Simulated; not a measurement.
# Cu2Li2O4, PBE +U: a self-consistent calculation at fixed positions

Program: an electronic-structure code (development build), plane waves with its own PAW datasets. The cell is a known structure type with other elements put in, at an estimated volume. It was generated, and needn't be a real material.

## Input

Lengths are in Å, energies in eV and positions fractional. Keys for the starting density, mixing and convergence are left out.

```yaml
crystal:
  lattice:
    - [3.01846677, 0.0, 0.0]
    - [-3.01846677, 5.22814434, 0.0]
    - [-1.50923339, 0.87135739, 4.76425037]
  atoms:
    - { symbol: Cu, position: [0.0, 0.0, 0.0] }
    - { symbol: Cu, position: [0.0, 0.5, 0.0] }
    - { symbol: Li, position: [0.5, 0.25, 0.5] }
    - { symbol: Li, position: [0.5, 0.75, 0.5] }
    - { symbol: O, position: [0.25, 0.375, 0.75] }
    - { symbol: O, position: [0.25, 0.875, 0.75] }
    - { symbol: O, position: [0.75, 0.125, 0.25] }
    - { symbol: O, position: [0.75, 0.625, 0.25] }
kpoints:
  mp_grid: { grid: [7, 4, 4], shift: [0.0, 0.0, 0.5] }
magnetization:
  spin_polarized: true
scf:
  occupations: { method: fermi_dirac }
hamiltonian:
  pseudopotentials: { kind: paw }
  xc: pbe
  hubbard:
    projectors: all-electron-atomic
    sites: [{ species: Cu, l: d, u_eff: 1.59 }]
basis:
  ecutwfc: 420
```

## Result

- Free energy: -15926.6107 eV per cell, -1990.8263 eV per atom (its zero depends on the PAW datasets)
- Energy extrapolated to zero smearing: -15926.5872 eV per cell
- Valence electrons: 68
- k-points at the start of the run: 56
- Spin: collinear
- Total spin moment of the cell: about 3.9 μB

Electrons near each atom are the smooth valence density's integral over a sphere (radii in Å: Cu 1.40, Li 1.40, O 0.95). The spheres may overlap, only waves up to 11 Å⁻¹ are summed, and the values aren't ionic charges. The spin moments are the program's own, from other spheres that don't overlap.

| Atom | Electrons | Spin moment, μB |
|---|---|---|
| Cu 1 | 18.60 | 0.81 |
| Cu 2 | 18.60 | 0.81 |
| Li 3 | 3.29 | 0.01 |
| Li 4 | 3.29 | 0.01 |
| O 5 | 5.54 | 0.53 |
| O 6 | 5.54 | 0.53 |
| O 7 | 5.54 | 0.53 |
| O 8 | 5.54 | 0.53 |

Long-wave Fourier components of the smooth valence density, as its integral over the cell times exp(-iG·r), in electrons:

| h k l | d, Å | Re | Im |
|---|---|---|---|
| 0 0 1 | 4.764 | 28.7 | 0.00 |
| 0 2 0 | 2.571 | 23.3 | 0.00 |
| 1 0 0 | 2.571 | 23.3 | 0.00 |
| 1 -2 -1 | 2.571 | 23.3 | 0.00 |
| 0 2 1 | 2.455 | 14.2 | 0.00 |
| 1 -2 0 | 2.455 | 14.2 | 0.00 |
| 1 0 -1 | 2.455 | 14.2 | 0.00 |
| 0 0 2 | 2.382 | 14.2 | 0.00 |
| 0 2 -1 | 2.110 | 39.4 | 0.00 |
| 1 -2 -2 | 2.110 | 39.4 | 0.00 |
| 1 0 1 | 2.110 | 39.4 | 0.00 |
| 0 2 2 | 1.929 | 19.2 | 0.00 |
| 1 0 -2 | 1.929 | 19.2 | 0.00 |
| 1 -2 1 | 1.929 | 19.2 | 0.00 |

This state isn't known to be the ground state.
